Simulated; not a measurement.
# VB2, r2SCAN: a self-consistent calculation at fixed positions

Program: an electronic-structure code (development build), plane waves with its own PAW datasets. The cell matches entry 2107290 of the Crystallography Open Database, at 0.979 times its volume per atom.

## Input

Lengths are in Å, energies in eV and positions fractional. Keys for the starting density, mixing and convergence are left out.

```yaml
crystal:
  lattice:
    - [1.48849, 2.578136, 0.0]
    - [-1.48849, 2.578136, 0.0]
    - [0.0, 0.0, 3.034877]
  atoms:
    - { symbol: V, position: [0.0, 0.0, 0.0] }
    - { symbol: B, position: [0.33333, 0.33333, 0.5] }
    - { symbol: B, position: [0.66667, 0.66666, 0.5] }
kpoints:
  mp_grid: { grid: [7, 7, 6], shift: [0.0, 0.0, 0.0] }
magnetization:
  spin_polarized: false
scf:
  occupations: { method: fermi_dirac }
  lower_state_search: "off"
hamiltonian:
  pseudopotentials: { kind: paw }
  xc: r2scan
basis:
  ecutwfc: 500
```

## Result

- Free energy: -3232.5132 eV per cell, -1077.5044 eV per atom (its zero depends on the PAW datasets)
- Energy extrapolated to zero smearing: -3232.4944 eV per cell
- Valence electrons: 19
- k-points at the start of the run: 32
- Spin: not polarised

Electrons near each atom are the smooth valence density's integral over a sphere (radii in Å: V 1.40, B 1.15). The spheres may overlap, only waves up to 11 Å⁻¹ are summed, and the values aren't ionic charges.

| Atom | Electrons |
|---|---|
| V 1 | 12.92 |
| B 2 | 3.60 |
| B 3 | 3.60 |

Long-wave Fourier components of the smooth valence density, as its integral over the cell times exp(-iG·r), in electrons:

| h k l | d, Å | Re | Im |
|---|---|---|---|
| 0 0 1 | 3.035 | 5.58 | 0.00 |
| 0 1 0 | 2.578 | 6.27 | 0.00 |
| 1 0 0 | 2.578 | 6.27 | 0.00 |
| 1 1 0 | 2.578 | 6.27 | 0.00 |
| 0 1 1 | 1.965 | 6.06 | 0.00 |
| 0 1 -1 | 1.965 | 6.06 | 0.00 |
| 1 0 1 | 1.965 | 6.06 | 0.00 |
| 1 0 -1 | 1.965 | 6.06 | 0.00 |
| 1 1 1 | 1.965 | 6.06 | 0.00 |
| 1 1 -1 | 1.965 | 6.06 | 0.00 |
| 0 0 2 | 1.517 | 3.97 | 0.00 |
| 1 2 0 | 1.488 | 3.68 | 0.00 |
| 1 -1 0 | 1.488 | 3.68 | 0.00 |
| 2 1 0 | 1.488 | 3.68 | 0.00 |

This state isn't known to be the ground state.
